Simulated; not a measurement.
# SbNiGd, PBE: a self-consistent calculation at fixed positions

Program: an electronic-structure code (development build), plane waves with its own PAW datasets. The cell is a known structure type with other elements put in, at an estimated volume. It was generated, and needn't be a real material.

## Input

Lengths are in Å, energies in eV and positions fractional. Keys for the starting density, mixing and convergence are left out.

```yaml
crystal:
  lattice:
    - [0.0, 3.218098, 3.218098]
    - [3.218098, 0.0, 3.218098]
    - [3.218098, 3.218098, 0.0]
  atoms:
    - { symbol: Sb, position: [0.0, 0.0, 0.0] }
    - { symbol: Ni, position: [0.25, 0.25, 0.25] }
    - { symbol: Gd, position: [0.5, 0.5, 0.5] }
kpoints:
  mp_grid: { grid: [5, 5, 5], shift: [0.0, 0.0, 0.0] }
magnetization:
  spin_polarized: false
scf:
  occupations: { method: cold, width: 0.0928 }
  lower_state_search: "off"
hamiltonian:
  pseudopotentials: { kind: paw }
  xc: pbe
basis:
  ecutwfc: 420
```

## Result

- Free energy: -21651.3315 eV per cell, -7217.1105 eV per atom (its zero depends on the PAW datasets)
- Energy extrapolated to zero smearing: -21651.3300 eV per cell
- Valence electrons: 51
- k-points at the start of the run: 10
- Spin: not polarised

Electrons near each atom are the smooth valence density's integral over a sphere (radii in Å: Sb 1.40, Ni 1.38, Gd 1.40). The spheres may overlap, only waves up to 11 Å⁻¹ are summed, and the values aren't ionic charges.

| Atom | Electrons |
|---|---|
| Sb 1 | 13.20 |
| Ni 2 | 17.63 |
| Gd 3 | 15.93 |

Long-wave Fourier components of the smooth valence density, as its integral over the cell times exp(-iG·r), in electrons:

| h k l | d, Å | Re | Im |
|---|---|---|---|
| 0 1 0 | 3.716 | -1.93 | -14.9 |
| 1 0 0 | 3.716 | -1.93 | -14.9 |
| 0 0 1 | 3.716 | -1.93 | -14.9 |
| 1 1 1 | 3.716 | -1.93 | 14.9 |
| 1 1 0 | 3.218 | 6.44 | 0.00 |
| 0 1 1 | 3.218 | 6.44 | 0.00 |
| 1 0 1 | 3.218 | 6.44 | 0.00 |
| 0 1 -1 | 2.276 | 26.2 | 0.00 |
| 1 0 -1 | 2.276 | 26.2 | 0.00 |
| 1 2 1 | 2.276 | 26.2 | 0.00 |
| 1 -1 0 | 2.276 | 26.2 | 0.00 |
| 2 1 1 | 2.276 | 26.2 | 0.00 |
| 1 1 2 | 2.276 | 26.2 | 0.00 |
| 0 2 1 | 1.941 | -0.69 | 10.1 |

A later search on this cell and these settings reached a state 14 meV per atom lower, so the state above isn't the ground state.
